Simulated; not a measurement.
# As4Pa2, PBEsol: a self-consistent calculation at fixed positions

Program: an electronic-structure code (development build), plane waves with its own PAW datasets. The cell is a known structure type with other elements put in, then strained and with its atoms displaced. It was generated, and needn't be a real material.

## Input

Lengths are in Å, energies in eV and positions fractional. Keys for the starting density, mixing and convergence are left out.

```yaml
crystal:
  lattice:
    - [3.96638, -0.029216, 0.007214]
    - [-0.029216, 3.995763, 0.017172]
    - [0.014807, 0.035246, 8.152266]
  atoms:
    - { symbol: As, position: [0.552469, 0.012897, 0.640904] }
    - { symbol: As, position: [0.985425, 0.499188, 0.357724] }
    - { symbol: Pa, position: [0.485366, 0.95514, 0.272092] }
    - { symbol: Pa, position: [0.022115, 0.497758, 0.694202] }
    - { symbol: As, position: [0.983103, 0.985146, 0.010921] }
    - { symbol: As, position: [0.514569, 0.517894, 0.009053] }
kpoints:
  mp_grid: { grid: [5, 5, 3], shift: [0.5, 0.0, 0.5] }
magnetization:
  spin_polarized: false
scf:
  occupations: { method: gaussian, width: 0.0846 }
  lower_state_search: "off"
hamiltonian:
  pseudopotentials: { kind: paw }
  xc: pbesol
basis:
  ecutwfc: 420
```

## Result

- Free energy: -46190.7846 eV per cell, -7698.4641 eV per atom (its zero depends on the PAW datasets)
- Energy extrapolated to zero smearing: -46190.7772 eV per cell
- Valence electrons: 86
- k-points at the start of the run: 38
- Spin: not polarised

Electrons near each atom are the smooth valence density's integral over a sphere (radii in Å: As 1.40, Pa 1.40). The spheres may overlap, only waves up to 11 Å⁻¹ are summed, and the values aren't ionic charges.

| Atom | Electrons |
|---|---|
| As 1 | 14.34 |
| As 2 | 14.37 |
| Pa 3 | 9.79 |
| Pa 4 | 9.74 |
| As 5 | 14.09 |
| As 6 | 14.10 |

Long-wave Fourier components of the smooth valence density, as its integral over the cell times exp(-iG·r), in electrons:

| h k l | d, Å | Re | Im |
|---|---|---|---|
| 0 0 1 | 8.152 | 4.96 | -2.42 |
| 0 0 2 | 4.076 | 6.07 | -5.77 |
| 0 1 0 | 3.995 | -0.26 | 3.29 |
| 1 0 0 | 3.966 | 0.50 | 5.59 |
| 0 1 1 | 3.600 | 3.97 | 8.31 |
| 0 1 -1 | 3.575 | -1.32 | -2.97 |
| 1 0 1 | 3.572 | -3.26 | -5.68 |
| 1 0 -1 | 3.561 | 0.06 | 4.91 |
| 0 1 2 | 2.866 | -1.39 | -14.5 |
| 1 0 2 | 2.848 | 2.79 | 16.4 |
| 0 1 -2 | 2.841 | 0.30 | 16.5 |
| 1 0 -2 | 2.837 | -1.65 | -12.6 |
| 1 -1 0 | 2.836 | -7.93 | 3.32 |
| 1 1 0 | 2.794 | -7.31 | 1.87 |

This state isn't known to be the ground state.
